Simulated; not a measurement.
# EuGeS4Li2, PBE: a self-consistent calculation at fixed positions

Program: an electronic-structure code (development build), plane waves with its own PAW datasets. The cell is a slab in vacuum. It was generated, and needn't be a real material.

## Input

Lengths are in Å, energies in eV and positions fractional. Keys for the starting density, mixing and convergence are left out.

```yaml
crystal:
  lattice:
    - [6.00199, 0.0, 0.0]
    - [-2.595904, 5.337948, 0.0]
    - [0.0, 0.0, 20.89203047]
  atoms:
    - { symbol: Eu, position: [0.728429, 0.288134, 0.53442178] }
    - { symbol: Ge, position: [0.437855, 0.569702, 0.42067761] }
    - { symbol: S, position: [0.395659, 0.177374, 0.40685371] }
    - { symbol: S, position: [0.033757, 0.526441, 0.41837111] }
    - { symbol: S, position: [0.627848, 0.732418, 0.50055261] }
    - { symbol: S, position: [0.195878, 0.188104, 0.5658411] }
    - { symbol: Li, position: [0.073585, 0.908229, 0.47275788] }
    - { symbol: Li, position: [0.349285, 0.595897, 0.5931463] }
kpoints:
  mp_grid: { grid: [4, 4, 1], shift: [0.5, 0.0, 0.0] }
magnetization:
  spin_polarized: true
scf:
  occupations: { method: fermi_dirac }
hamiltonian:
  pseudopotentials: { kind: paw }
  xc: pbe
efield:
  axis: 3
  dipole_correction: true
  amplitude: 0.258
basis:
  ecutwfc: 420
```

## Result

- Free energy: -17084.5604 eV per cell, -2135.5700 eV per atom (its zero depends on the PAW datasets)
- Energy extrapolated to zero smearing: -17084.4927 eV per cell
- Valence electrons: 61
- k-points at the start of the run: 8
- Spin: collinear
- Total spin moment of the cell: about 6.9 μB

Electrons near each atom are the smooth valence density's integral over a sphere (radii in Å: Eu 1.40, Ge 1.40, S 1.32, Li 1.40). The spheres may overlap, only waves up to 11 Å⁻¹ are summed, and the values aren't ionic charges. The spin moments are the program's own, from other spheres that don't overlap.

| Atom | Electrons | Spin moment, μB |
|---|---|---|
| Eu 1 | 14.68 | 6.70 |
| Ge 2 | 13.25 | 0.02 |
| S 3 | 5.23 | -0.01 |
| S 4 | 5.22 | 0.00 |
| S 5 | 5.59 | -0.01 |
| S 6 | 5.26 | -0.03 |
| Li 7 | 2.91 | 0.00 |
| Li 8 | 2.67 | 0.00 |

Long-wave Fourier components of the smooth valence density, as its integral over the cell times exp(-iG·r), in electrons:

| h k l | d, Å | Re | Im |
|---|---|---|---|
| 0 0 1 | 20.892 | -55.2 | -5.85 |
| 0 0 2 | 10.446 | 40.1 | 8.92 |
| 0 0 3 | 6.964 | -20.8 | -7.80 |
| 1 0 0 | 5.398 | -12.8 | 0.71 |
| 0 1 0 | 5.338 | -15.2 | -9.09 |
| 1 0 1 | 5.226 | 6.93 | 1.93 |
| 1 0 -1 | 5.226 | 15.6 | -6.52 |
| 0 0 4 | 5.223 | 3.14 | 3.01 |
| 0 1 1 | 5.172 | 17.9 | 13.4 |
| 0 1 -1 | 5.172 | 8.72 | 3.41 |
| 1 -1 0 | 5.060 | 1.72 | 2.28 |
| 1 -1 1 | 4.918 | 0.33 | -4.57 |
| 1 -1 -1 | 4.918 | -2.31 | 0.97 |
| 1 0 2 | 4.795 | 0.59 | -0.71 |

This state isn't known to be the ground state.
